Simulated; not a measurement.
# Pu2O2Br2, PBE +U: a self-consistent calculation at fixed positions

Program: an electronic-structure code (development build), plane waves with its own PAW datasets. The cell is a known structure type with other elements put in, at an estimated volume. It was generated, and needn't be a real material.

## Input

Lengths are in Å, energies in eV and positions fractional. Keys for the starting density, mixing and convergence are left out.

```yaml
crystal:
  lattice:
    - [3.793847, 0.0, 0.0]
    - [0.0, 3.793847, 0.0]
    - [0.0, 0.0, 8.606082]
  atoms:
    - { symbol: Pu, position: [0.0, 0.5, 0.13], spin: 5, spin_axis: [0.0, 0.0, 1.0] }
    - { symbol: Pu, position: [0.5, 0.0, 0.87], spin: -5, spin_axis: [0.0, 0.0, 1.0] }
    - { symbol: O, position: [0.0, 0.0, 0.0] }
    - { symbol: O, position: [0.5, 0.5, 0.0] }
    - { symbol: Br, position: [0.0, 0.5, 0.67] }
    - { symbol: Br, position: [0.5, 0.0, 0.33] }
kpoints:
  mp_grid: { grid: [5, 5, 2], shift: [0.0, 0.0, 0.5] }
magnetization:
  noncollinear: true
  spin_orbit: false
scf:
  occupations: { method: cold, width: 0.1539 }
hamiltonian:
  pseudopotentials: { kind: paw }
  xc: pbe
  hubbard:
    sites: [{ species: Pu, l: f, u_eff: 3.62 }]
    projectors: all-electron-ortho-atomic
basis:
  ecutwfc: 420
```

## Result

- Free energy: -36852.1053 eV per cell, -6142.0176 eV per atom (its zero depends on the PAW datasets)
- Energy extrapolated to zero smearing: -36852.1053 eV per cell
- Valence electrons: 58
- k-points at the start of the run: 50 (the crystal's symmetry wasn't imposed)
- Spin: spinor wavefunctions
- Total spin moment of the cell: about (0.0, 0.0, 0.0) μB

Electrons near each atom are the smooth valence density's integral over a sphere (radii in Å: Pu 1.40, O 0.95, Br 1.40). The spheres may overlap, only waves up to 11 Å⁻¹ are summed, and the values aren't ionic charges. The spin moments are the program's own, under a smooth weight round each atom that overlaps its neighbours', so an atom can show some of a neighbour's spin and they needn't add up to the total.

| Atom | Electrons | Spin moment (x, y, z), μB |
|---|---|---|
| Pu 1 | 13.52 | 0.00, 0.00, 4.24 |
| Pu 2 | 13.52 | 0.00, 0.00, -4.24 |
| O 3 | 5.90 | 0.00, 0.00, 0.00 |
| O 4 | 5.90 | 0.00, 0.00, 0.00 |
| Br 5 | 6.12 | 0.00, 0.00, 0.00 |
| Br 6 | 6.12 | 0.00, 0.00, 0.00 |

Eigenvalues of the Hubbard occupation matrices (spin and orbital together):

- Pu 1 5f: 0.01 0.01 0.02 0.02 0.03 0.03 0.03 0.04 0.06 0.98 0.99 0.99 0.99 0.99
- Pu 2 5f: 0.01 0.01 0.02 0.02 0.03 0.03 0.03 0.04 0.06 0.98 0.99 0.99 0.99 0.99

Long-wave Fourier components of the smooth valence density, as the integral over the cell of the density times exp(-iG·r), in electrons:

| h k l | d, Å | Re | Im |
|---|---|---|---|
| 0 0 1 | 8.606 | 25.1 | 0.00 |
| 0 0 2 | 4.303 | 4.40 | 0.00 |
| 0 1 1 | 3.471 | 0.00 | 6.45 |
| 0 1 -1 | 3.471 | 0.00 | -6.45 |
| 1 0 1 | 3.471 | 0.00 | -6.46 |
| 1 0 -1 | 3.471 | 0.00 | 6.45 |
| 0 0 3 | 2.869 | 3.05 | 0.00 |
| 0 1 2 | 2.846 | -0.01 | 18.4 |
| 0 1 -2 | 2.846 | 0.01 | -18.4 |
| 1 0 2 | 2.846 | 0.00 | -18.4 |
| 1 0 -2 | 2.846 | 0.00 | 18.4 |
| 1 1 0 | 2.683 | -8.95 | -0.02 |
| 1 -1 0 | 2.683 | -8.95 | 0.02 |
| 1 1 1 | 2.561 | 1.80 | -0.01 |

This state isn't known to be the ground state. An open f shell has many self-consistent states, and a run often ends in a higher one.
